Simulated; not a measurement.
# Nd2H2Br2, r2SCAN50: a self-consistent calculation at fixed positions

Program: an electronic-structure code (development build), plane waves with its own PAW datasets. The cell is a known structure type with other elements put in, at an estimated volume. It was generated, and needn't be a real material.

## Input

Lengths are in Å, energies in eV and positions fractional. Keys for the starting density, mixing and convergence are left out.

```yaml
crystal:
  lattice:
    - [4.192736, 0.0, 0.0]
    - [0.0, 4.192736, 0.0]
    - [0.0, 0.0, 7.185013]
  atoms:
    - { symbol: Nd, position: [0.0, 0.5, 0.155] }
    - { symbol: Nd, position: [0.5, 0.0, 0.845] }
    - { symbol: H, position: [0.0, 0.0, 0.0] }
    - { symbol: H, position: [0.5, 0.5, 0.0] }
    - { symbol: Br, position: [0.0, 0.5, 0.68] }
    - { symbol: Br, position: [0.5, 0.0, 0.32] }
kpoints:
  mp_grid: { grid: [3, 3, 2], shift: [0, 0, 0] }
magnetization:
  spin_polarized: false
scf:
  occupations: { method: fermi_dirac }
hamiltonian:
  pseudopotentials: { kind: paw }
  xc: r2scan50
basis:
  ecutwfc: 500
```

## Result

The hybrid ran on the mesh above. Its free energy and density were then corrected to a 4×4×3 mesh, by adding the change that an r2SCAN run showed between the two meshes.

- Free energy: -20299.4560 eV per cell, -3383.2427 eV per atom (its zero depends on the PAW datasets)
- Valence electrons: 44
- Spin: not polarised

Electrons near each atom are the smooth valence density's integral over a sphere (radii in Å: Nd 1.40, H 0.66, Br 1.40). The spheres may overlap, only waves up to 11 Å⁻¹ are summed, and the values aren't ionic charges.

| Atom | Electrons |
|---|---|
| Nd 1 | 11.65 |
| Nd 2 | 11.65 |
| H 3 | 0.70 |
| H 4 | 0.70 |
| Br 5 | 6.17 |
| Br 6 | 6.17 |

Long-wave Fourier components of the smooth valence density, as the integral over the cell of the density times exp(-iG·r), in electrons:

| h k l | d, Å | Re | Im |
|---|---|---|---|
| 0 0 1 | 7.185 | 10.4 | 0.00 |
| 0 1 1 | 3.621 | 0.00 | 6.48 |
| 0 1 -1 | 3.621 | 0.00 | -6.48 |
| 1 0 1 | 3.621 | 0.00 | -6.48 |
| 1 0 -1 | 3.621 | 0.00 | 6.48 |
| 0 0 2 | 3.592 | -8.78 | 0.00 |
| 1 1 0 | 2.965 | -17.3 | 0.00 |
| 1 -1 0 | 2.965 | -17.3 | 0.00 |
| 1 1 1 | 2.741 | -3.24 | -0.05 |
| 1 1 -1 | 2.741 | -3.24 | 0.05 |
| 1 -1 1 | 2.741 | -3.24 | 0.05 |
| 1 -1 -1 | 2.741 | -3.24 | -0.05 |
| 0 1 2 | 2.728 | 0.00 | 14.9 |
| 0 1 -2 | 2.728 | 0.00 | -14.9 |

A later search on this cell and these settings reached a lower state, so the state above isn't the ground state. Spin polarisation was switched off, and a magnetic state may lie much lower.
